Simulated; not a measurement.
# Sr4Cu6S4O3, PBE: a self-consistent calculation at fixed positions

Program: an electronic-structure code (development build), plane waves with its own PAW datasets. The cell is a crystal's, with a point defect. It was generated, and needn't be a real material.

## Input

Lengths are in Å, energies in eV and positions fractional. Keys for the starting density, mixing and convergence are left out.

```yaml
crystal:
  lattice:
    - [-0.042996, 8.082375, -0.233639]
    - [4.097721, -0.021498, 0.021549]
    - [2.009537, -1.759894, -8.977944]
  atoms:
    - { symbol: Sr, position: [0.202868, 0.609146, 0.800538] }
    - { symbol: Sr, position: [0.713499, 0.543568, 0.834347] }
    - { symbol: Sr, position: [0.294262, 0.412555, 0.18295] }
    - { symbol: Sr, position: [0.809252, 0.428626, 0.180281] }
    - { symbol: Cu, position: [0.013159, 0.954273, 0.020338], spin: 1.0 }
    - { symbol: Cu, position: [0.499044, 0.014866, 0.982339], spin: -1.0 }
    - { symbol: S, position: [0.929403, 0.175011, 0.640786] }
    - { symbol: S, position: [0.407873, 0.162889, 0.652003] }
    - { symbol: S, position: [0.576215, 0.882833, 0.326377] }
    - { symbol: S, position: [0.088544, 0.768708, 0.331982] }
    - { symbol: Cu, position: [0.883662, 0.679545, 0.540938], spin: 1.0 }
    - { symbol: Cu, position: [0.370695, 0.771133, 0.497606], spin: -1.0 }
    - { symbol: Cu, position: [0.624125, 0.2436, 0.473486], spin: 1.0 }
    - { symbol: Cu, position: [0.12976, 0.227959, 0.494437], spin: -1.0 }
    - { symbol: O, position: [0.009174, 0.510837, 0.014517] }
    - { symbol: O, position: [0.503308, 0.523931, 0.984182] }
    - { symbol: O, position: [0.263548, 0.037701, 0.980046] }
kpoints:
  mp_grid: { grid: [3, 5, 2], shift: [0.0, 0.0, 0.5] }
magnetization:
  spin_polarized: true
scf:
  occupations: { method: fermi_dirac }
hamiltonian:
  pseudopotentials: { kind: paw }
  xc: pbe
basis:
  ecutwfc: 420
```

## Result

- Free energy: -59249.7248 eV per cell, -3485.2779 eV per atom (its zero depends on the PAW datasets)
- Energy extrapolated to zero smearing: -59249.6952 eV per cell
- Valence electrons: 196
- k-points at the start of the run: 15
- Spin: collinear, with every site's spin moment under 0.01 μB

Electrons near each atom are the smooth valence density's integral over a sphere (radii in Å: Sr 1.40, Cu 1.40, S 1.32, O 0.95). The spheres may overlap, only waves up to 11 Å⁻¹ are summed, and the values aren't ionic charges.

| Atom | Electrons |
|---|---|
| Sr 1 | 8.06 |
| Sr 2 | 8.09 |
| Sr 3 | 8.06 |
| Sr 4 | 8.09 |
| Cu 5 | 18.75 |
| Cu 6 | 18.76 |
| S 7 | 5.55 |
| S 8 | 5.36 |
| S 9 | 5.38 |
| S 10 | 5.36 |
| Cu 11 | 18.63 |
| Cu 12 | 18.47 |
| Cu 13 | 18.45 |
| Cu 14 | 18.59 |
| O 15 | 5.66 |
| O 16 | 5.63 |
| O 17 | 5.64 |

Long-wave Fourier components of the smooth valence density, as its integral over the cell times exp(-iG·r), in electrons:

| h k l | d, Å | Re | Im |
|---|---|---|---|
| 0 0 1 | 9.035 | -15.7 | 0.18 |
| 1 0 0 | 7.978 | 1.44 | -10.3 |
| 1 0 -1 | 6.530 | -0.76 | -3.58 |
| 1 0 1 | 5.549 | -1.62 | -3.23 |
| 0 0 2 | 4.518 | 87.6 | -1.55 |
| 1 0 -2 | 4.238 | -3.32 | 12.9 |
| 0 1 0 | 4.005 | 10.0 | 0.83 |
| 2 0 0 | 3.989 | 24.8 | -1.37 |
| 0 1 1 | 3.987 | 9.68 | 4.00 |
| 2 0 -1 | 3.890 | 30.4 | -0.65 |
| 1 0 2 | 3.683 | 0.45 | -26.6 |
| 1 -1 -1 | 3.637 | 3.65 | -6.95 |
| 1 1 0 | 3.614 | -6.55 | -6.50 |
| 1 -1 0 | 3.545 | -11.5 | -20.6 |

This state isn't known to be the ground state.
